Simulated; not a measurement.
# SnScNi2, a composed functional: a self-consistent calculation at fixed positions

Program: an electronic-structure code (development build), plane waves with its own PAW datasets. The cell is strained, with displaced atoms. It was generated, and needn't be a real material.

## Input

Lengths are in Å, energies in eV and positions fractional. Keys for the starting density, mixing and convergence are left out.

```yaml
crystal:
  lattice:
    - [0.082615, 3.123968, 3.038178]
    - [3.145954, 0.051396, 3.069396]
    - [3.200928, 3.210161, -0.003578]
  atoms:
    - { symbol: Sn, position: [0.996999, 0.007036, 0.010453] }
    - { symbol: Sc, position: [0.533815, 0.502751, 0.488859] }
    - { symbol: Ni, position: [0.23811, 0.232922, 0.258649] }
    - { symbol: Ni, position: [0.735869, 0.758322, 0.689391] }
kpoints:
  mp_grid: { grid: [3, 3, 3], shift: [0, 0, 0] }
magnetization:
  spin_polarized: false
scf:
  occupations: { method: fermi_dirac }
hamiltonian:
  pseudopotentials: { kind: paw }
  xc:
    exchange: pbe
    correlation: pbe
    exx: { coeff: 0.194, omega: 0.143 }
basis:
  ecutwfc: 420
```

## Result

The hybrid ran on the mesh above. Its free energy and density were then corrected to a 5×5×5 mesh, by adding the change that a PBE run showed between the two meshes.

- Free energy: -19841.6001 eV per cell, -4960.4000 eV per atom (its zero depends on the PAW datasets)
- Valence electrons: 61
- k-points at the start of the run: 14
- Spin: not polarised

Electrons near each atom are the smooth valence density's integral over a sphere (radii in Å: Sn 1.40, Sc 1.40, Ni 1.38). The spheres may overlap, only waves up to 11 Å⁻¹ are summed, and the values aren't ionic charges.

| Atom | Electrons |
|---|---|
| Sn 1 | 12.54 |
| Sc 2 | 9.73 |
| Ni 3 | 17.81 |
| Ni 4 | 17.86 |

Long-wave Fourier components of the smooth valence density, as the integral over the cell of the density times exp(-iG·r), in electrons:

| h k l | d, Å | Re | Im |
|---|---|---|---|
| 0 0 1 | 3.644 | -4.19 | -2.18 |
| 1 1 1 | 3.638 | 6.38 | 1.49 |
| 0 1 0 | 3.562 | 4.50 | -0.22 |
| 1 0 0 | 3.514 | 2.08 | 1.68 |
| 1 0 1 | 3.139 | -11.5 | -8.01 |
| 0 1 1 | 3.130 | -12.3 | -5.87 |
| 1 1 0 | 3.055 | -12.9 | -4.71 |
| 1 1 2 | 2.267 | 30.3 | 7.81 |
| 0 1 -1 | 2.202 | 32.0 | -3.22 |
| 1 2 1 | 2.196 | 31.9 | 5.11 |
| 2 1 1 | 2.177 | 30.8 | 5.70 |
| 1 0 -1 | 2.176 | 32.0 | -2.56 |
| 1 -1 0 | 2.169 | 32.5 | 0.72 |
| 1 0 2 | 1.915 | 9.01 | 3.19 |

This state isn't known to be the ground state. Spin polarisation was switched off, and a magnetic state may lie much lower.
